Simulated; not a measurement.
# Zn4W2Pt8I2O8H2, PBE: a self-consistent calculation at fixed positions

Program: an electronic-structure code (development build), plane waves with its own PAW datasets. The cell is a stack of two films. It was generated, and needn't be a real material.

## Input

Lengths are in Å, energies in eV and positions fractional. Keys for the starting density, mixing and convergence are left out.

```yaml
crystal:
  lattice:
    - [6.188919, -0.032393, -0.056753]
    - [0.028447, -5.461029, 0.023047]
    - [-0.093684, -0.042754, 10.246405]
  atoms:
    - { symbol: Zn, position: [0.600222, 0.144706, 0.378591] }
    - { symbol: Zn, position: [0.233634, 0.151555, 0.125922] }
    - { symbol: W, position: [0.100969, 0.646376, 0.379589] }
    - { symbol: W, position: [0.732706, 0.651054, 0.125697] }
    - { symbol: Pt, position: [0.293091, 0.901892, 0.454654] }
    - { symbol: Pt, position: [0.292553, 0.398939, 0.301736] }
    - { symbol: Pt, position: [0.542934, 0.402032, 0.051763] }
    - { symbol: Pt, position: [0.539826, 0.90362, 0.203154] }
    - { symbol: Pt, position: [0.812794, 0.86052, 0.471395] }
    - { symbol: Pt, position: [0.816398, 0.429757, 0.284583] }
    - { symbol: Pt, position: [0.022537, 0.438222, 0.031949] }
    - { symbol: Pt, position: [0.022703, 0.866281, 0.219898] }
    - { symbol: I, position: [0.726733, 0.77928, 0.91234] }
    - { symbol: I, position: [0.224701, 0.120357, 0.745937] }
    - { symbol: Zn, position: [0.973485, 0.600659, 0.617376] }
    - { symbol: Zn, position: [0.473158, 0.594556, 0.615162] }
    - { symbol: O, position: [0.727094, 0.609834, 0.765592] }
    - { symbol: O, position: [0.223555, 0.414524, 0.716932] }
    - { symbol: O, position: [0.509679, 0.942993, 0.56848] }
    - { symbol: O, position: [0.010154, 0.112909, 0.862274] }
    - { symbol: O, position: [0.507583, 0.790376, 0.797857] }
    - { symbol: O, position: [0.010922, 0.24815, 0.663283] }
    - { symbol: O, position: [0.227293, 0.795808, 0.582657] }
    - { symbol: O, position: [0.725489, 0.201187, 0.931434] }
    - { symbol: H, position: [0.218691, 0.954712, 0.572916] }
    - { symbol: H, position: [0.718599, 0.09803, 0.85784] }
kpoints:
  mp_grid: { grid: [3, 4, 2], shift: [0.5, 0.5, 0.5] }
magnetization:
  spin_polarized: false
scf:
  occupations: { method: cold, width: 0.1484 }
  lower_state_search: "off"
hamiltonian:
  pseudopotentials: { kind: paw }
  xc: pbe
basis:
  ecutwfc: 420
```

## Result

- Free energy: -153749.3632 eV per cell, -5913.4370 eV per atom (its zero depends on the PAW datasets)
- Energy extrapolated to zero smearing: -153749.3647 eV per cell
- Valence electrons: 304
- k-points at the start of the run: 12
- Spin: not polarised

Electrons near each atom are the smooth valence density's integral over a sphere (radii in Å: Zn 1.40, W 1.40, Pt 1.40, I 1.40, O 0.95, H 0.66). The spheres may overlap, only waves up to 11 Å⁻¹ are summed, and the values aren't ionic charges.

| Atom | Electrons |
|---|---|
| Zn 1 | 12.40 |
| Zn 2 | 12.35 |
| W 3 | 15.63 |
| W 4 | 15.96 |
| Pt 5 | 20.40 |
| Pt 6 | 17.88 |
| Pt 7 | 17.99 |
| Pt 8 | 17.85 |
| Pt 9 | 17.45 |
| Pt 10 | 17.85 |
| Pt 11 | 17.19 |
| Pt 12 | 17.86 |
| I 13 | 16.53 |
| I 14 | 17.24 |
| Zn 15 | 12.05 |
| Zn 16 | 11.76 |
| O 17 | 5.84 |
| O 18 | 6.07 |
| O 19 | 5.89 |
| O 20 | 5.76 |
| O 21 | 5.84 |
| O 22 | 5.95 |
| O 23 | 6.92 |
| O 24 | 5.91 |
| H 25 | 1.76 |
| H 26 | 1.19 |

Long-wave Fourier components of the smooth valence density, as its integral over the cell times exp(-iG·r), in electrons:

| h k l | d, Å | Re | Im |
|---|---|---|---|
| 0 0 1 | 10.245 | -9.06 | -42.3 |
| 1 0 0 | 6.188 | 5.83 | 2.77 |
| 0 1 0 | 5.461 | -6.63 | 26.6 |
| 1 0 -1 | 5.340 | -9.90 | 27.9 |
| 1 0 1 | 5.254 | 4.61 | 30.4 |
| 0 0 2 | 5.122 | -11.8 | -11.1 |
| 0 1 1 | 4.836 | -19.6 | -24.6 |
| 0 1 -1 | 4.802 | -20.8 | -34.3 |
| 1 1 0 | 4.116 | -41.8 | -13.2 |
| 1 -1 0 | 4.073 | 12.5 | -13.1 |
| 1 0 -2 | 3.982 | 10.8 | 14.6 |
| 1 0 2 | 3.911 | -20.5 | 19.9 |
| 1 1 -1 | 3.827 | -39.6 | -18.7 |
| 1 1 1 | 3.812 | 14.8 | -18.6 |

This state isn't known to be the ground state.
